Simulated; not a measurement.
# Na2Fe2F6N, PBE: a self-consistent calculation at fixed positions

Program: an electronic-structure code (development build), plane waves with its own PAW datasets. The cell is a crystal's, with a point defect. It was generated, and needn't be a real material.

## Input

Lengths are in Å, energies in eV and positions fractional. Keys for the starting density, mixing and convergence are left out.

```yaml
crystal:
  lattice:
    - [3.232737, -0.027237, -0.016652]
    - [1.660676, -5.15102, -0.177993]
    - [0.039583, -0.247926, -7.621368]
  atoms:
    - { symbol: Na, position: [0.704982, 0.512796, 0.744253] }
    - { symbol: Na, position: [0.271393, 0.498945, 0.225233] }
    - { symbol: Fe, position: [0.980507, 0.959731, 0.005532] }
    - { symbol: Fe, position: [0.994222, 0.985817, 0.525289] }
    - { symbol: F, position: [0.059245, 0.839562, 0.750989] }
    - { symbol: F, position: [0.915088, 0.169918, 0.21581] }
    - { symbol: F, position: [0.595199, 0.787164, 0.056224] }
    - { symbol: F, position: [0.340644, 0.231548, 0.559262] }
    - { symbol: F, position: [0.397137, 0.250182, 0.955784] }
    - { symbol: F, position: [0.566199, 0.76619, 0.447929] }
    - { symbol: "N", position: [0.473963, 0.904964, 0.249107] }
kpoints:
  mp_grid: { grid: [6, 4, 3], shift: [0.5, 0.0, 0.5] }
magnetization:
  spin_polarized: false
scf:
  occupations: { method: methfessel_paxton, width: 0.0456 }
  lower_state_search: "off"
hamiltonian:
  pseudopotentials: { kind: paw }
  xc: pbe
basis:
  ecutwfc: 420
```

## Result

- Free energy: -17159.2592 eV per cell, -1559.9327 eV per atom (its zero depends on the PAW datasets)
- Energy extrapolated to zero smearing: -17159.2581 eV per cell
- Valence electrons: 97
- k-points at the start of the run: 36
- Spin: not polarised

Electrons near each atom are the smooth valence density's integral over a sphere (radii in Å: Na 1.40, Fe 1.40, F 0.96, N 1.02). The spheres may overlap, only waves up to 11 Å⁻¹ are summed, and the values aren't ionic charges.

| Atom | Electrons |
|---|---|
| Na 1 | 8.26 |
| Na 2 | 8.35 |
| Fe 3 | 16.19 |
| Fe 4 | 15.88 |
| F 5 | 6.76 |
| F 6 | 6.71 |
| F 7 | 6.83 |
| F 8 | 6.68 |
| F 9 | 6.68 |
| F 10 | 6.73 |
| N 11 | 4.58 |

Long-wave Fourier components of the smooth valence density, as its integral over the cell times exp(-iG·r), in electrons:

| h k l | d, Å | Re | Im |
|---|---|---|---|
| 0 0 1 | 7.609 | 2.86 | -2.80 |
| 0 1 0 | 5.129 | 24.8 | 7.08 |
| 0 1 1 | 4.388 | -1.45 | -1.25 |
| 0 1 -1 | 4.130 | 0.67 | 2.28 |
| 0 0 2 | 3.804 | 14.0 | -11.2 |
| 0 1 2 | 3.156 | 26.9 | -3.09 |
| 1 1 0 | 3.098 | 16.4 | 2.59 |
| 1 0 0 | 3.068 | 10.0 | -0.94 |
| 0 1 -2 | 2.964 | 30.4 | 4.56 |
| 1 1 1 | 2.898 | 0.83 | 9.78 |
| 1 0 -1 | 2.856 | 4.39 | -2.55 |
| 1 1 -1 | 2.841 | 0.58 | 3.01 |
| 1 0 1 | 2.835 | -4.30 | 6.83 |
| 0 2 0 | 2.564 | 8.55 | 10.9 |

This state isn't known to be the ground state.
